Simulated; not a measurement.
# PrBRh3, PBEsol: a self-consistent calculation at fixed positions

Program: an electronic-structure code (development build), plane waves with its own PAW datasets. The cell matches entry 1511303 of the Crystallography Open Database, at 0.974 times its volume per atom.

## Input

Lengths are in Å, energies in eV and positions fractional. Keys for the starting density, mixing and convergence are left out.

```yaml
crystal:
  lattice:
    - [4.17316174, 0.0, 0.0]
    - [0.0, 4.17316174, 0.0]
    - [0.0, 0.0, 4.17316174]
  atoms:
    - { symbol: Pr, position: [0.0, 0.0, 0.0], spin: 2.0 }
    - { symbol: B, position: [0.5, 0.5, 0.5], spin: 0.0 }
    - { symbol: Rh, position: [0.0, 0.5, 0.5], spin: 1.0 }
    - { symbol: Rh, position: [0.5, 0.0, 0.5], spin: 1.0 }
    - { symbol: Rh, position: [0.5, 0.5, 0.0], spin: 1.0 }
kpoints:
  mp_grid: { grid: [4, 4, 4], shift: [0.0, 0.0, 0.0] }
magnetization:
  spin_polarized: true
scf:
  occupations: { method: fermi_dirac }
hamiltonian:
  pseudopotentials: { kind: paw }
  xc: pbesol
basis:
  ecutwfc: 420
```

## Result

- Free energy: -26013.9795 eV per cell, -5202.7959 eV per atom (its zero depends on the PAW datasets)
- Energy extrapolated to zero smearing: -26013.8334 eV per cell
- Valence electrons: 67
- k-points at the start of the run: 10
- Spin: collinear
- Total spin moment of the cell: about 1.4 μB

Electrons near each atom are the smooth valence density's integral over a sphere (radii in Å: Pr 1.40, B 1.15, Rh 1.40). The spheres may overlap, only waves up to 11 Å⁻¹ are summed, and the values aren't ionic charges. The spin moments are the program's own, from other spheres that don't overlap.

| Atom | Electrons | Spin moment, μB |
|---|---|---|
| Pr 1 | 10.60 | 1.69 |
| B 2 | 3.45 | 0.00 |
| Rh 3 | 16.53 | -0.09 |
| Rh 4 | 16.53 | -0.09 |
| Rh 5 | 16.53 | -0.09 |

Long-wave Fourier components of the smooth valence density, as its integral over the cell times exp(-iG·r), in electrons:

| h k l | d, Å | Re | Im |
|---|---|---|---|
| 0 0 1 | 4.173 | -7.07 | 0.00 |
| 0 1 0 | 4.173 | -7.07 | 0.00 |
| 1 0 0 | 4.173 | -7.07 | 0.00 |
| 0 1 1 | 2.951 | -3.83 | 0.00 |
| 0 1 -1 | 2.951 | -3.83 | 0.00 |
| 1 0 1 | 2.951 | -3.83 | 0.00 |
| 1 0 -1 | 2.951 | -3.83 | 0.00 |
| 1 1 0 | 2.951 | -3.83 | 0.00 |
| 1 -1 0 | 2.951 | -3.83 | 0.00 |
| 1 1 1 | 2.409 | 28.6 | 0.00 |
| 1 1 -1 | 2.409 | 28.6 | 0.00 |
| 1 -1 1 | 2.409 | 28.6 | 0.00 |
| 1 -1 -1 | 2.409 | 28.6 | 0.00 |
| 0 0 2 | 2.087 | 24.5 | 0.00 |

This state isn't known to be the ground state. An open f shell has many self-consistent states, and a run often ends in a higher one.
